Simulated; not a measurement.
# Pa, a composed functional: a self-consistent calculation at fixed positions

Program: an electronic-structure code (development build), plane waves with its own PAW datasets. The cell is a known structure type with other elements put in, at an estimated volume. It was generated, and needn't be a real material.

## Input

Lengths are in Å, energies in eV and positions fractional. Keys for the starting density, mixing and convergence are left out.

```yaml
crystal:
  lattice:
    - [0.0, 2.374244, 2.374244]
    - [2.374244, 0.0, 2.374244]
    - [2.374244, 2.374244, 0.0]
  atoms:
    - { symbol: Pa, position: [0.0, 0.0, 0.0] }
kpoints:
  mp_grid: { grid: [4, 4, 4], shift: [0, 0, 0] }
magnetization:
  spin_polarized: false
scf:
  occupations: { method: gaussian, width: 0.0206 }
hamiltonian:
  pseudopotentials: { kind: paw }
  xc: { exchange: pbesol, correlation: pbesol, exx: { coeff: 0.418 } }
basis:
  ecutwfc: 420
```

## Result

The hybrid ran on the mesh above. Its free energy and density were then corrected to a 7×7×7 mesh, by adding the change that a PBEsol run showed between the two meshes.

- Free energy: -13545.0799 eV per cell, -13545.0799 eV per atom (its zero depends on the PAW datasets)
- Valence electrons: 13
- k-points at the start of the run: 8
- Spin: not polarised

Electrons near each atom are the smooth valence density's integral over a sphere (radii in Å: Pa 1.40). The spheres may overlap, only waves up to 11 Å⁻¹ are summed, and the values aren't ionic charges.

| Atom | Electrons |
|---|---|
| Pa 1 | 9.71 |

Long-wave Fourier components of the smooth valence density, as its integral over the cell times exp(-iG·r), in electrons:

| h k l | d, Å | Re | Im |
|---|---|---|---|
| 1 1 1 | 2.741 | 3.68 | 0.00 |
| 0 0 1 | 2.741 | 3.68 | 0.00 |
| 0 1 0 | 2.741 | 3.68 | 0.00 |
| 1 0 0 | 2.741 | 3.68 | 0.00 |
| 0 1 1 | 2.374 | 2.58 | 0.00 |
| 1 0 1 | 2.374 | 2.58 | 0.00 |
| 1 1 0 | 2.374 | 2.58 | 0.00 |
| 1 1 2 | 1.679 | 0.69 | 0.00 |
| 1 -1 0 | 1.679 | 0.69 | 0.00 |
| 0 1 -1 | 1.679 | 0.69 | 0.00 |
| 1 0 -1 | 1.679 | 0.69 | 0.00 |
| 1 2 1 | 1.679 | 0.69 | 0.00 |
| 2 1 1 | 1.679 | 0.69 | 0.00 |
| 2 2 2 | 1.371 | -0.11 | 0.00 |

A later search on this cell and these settings reached a lower state, so the state above isn't the ground state.
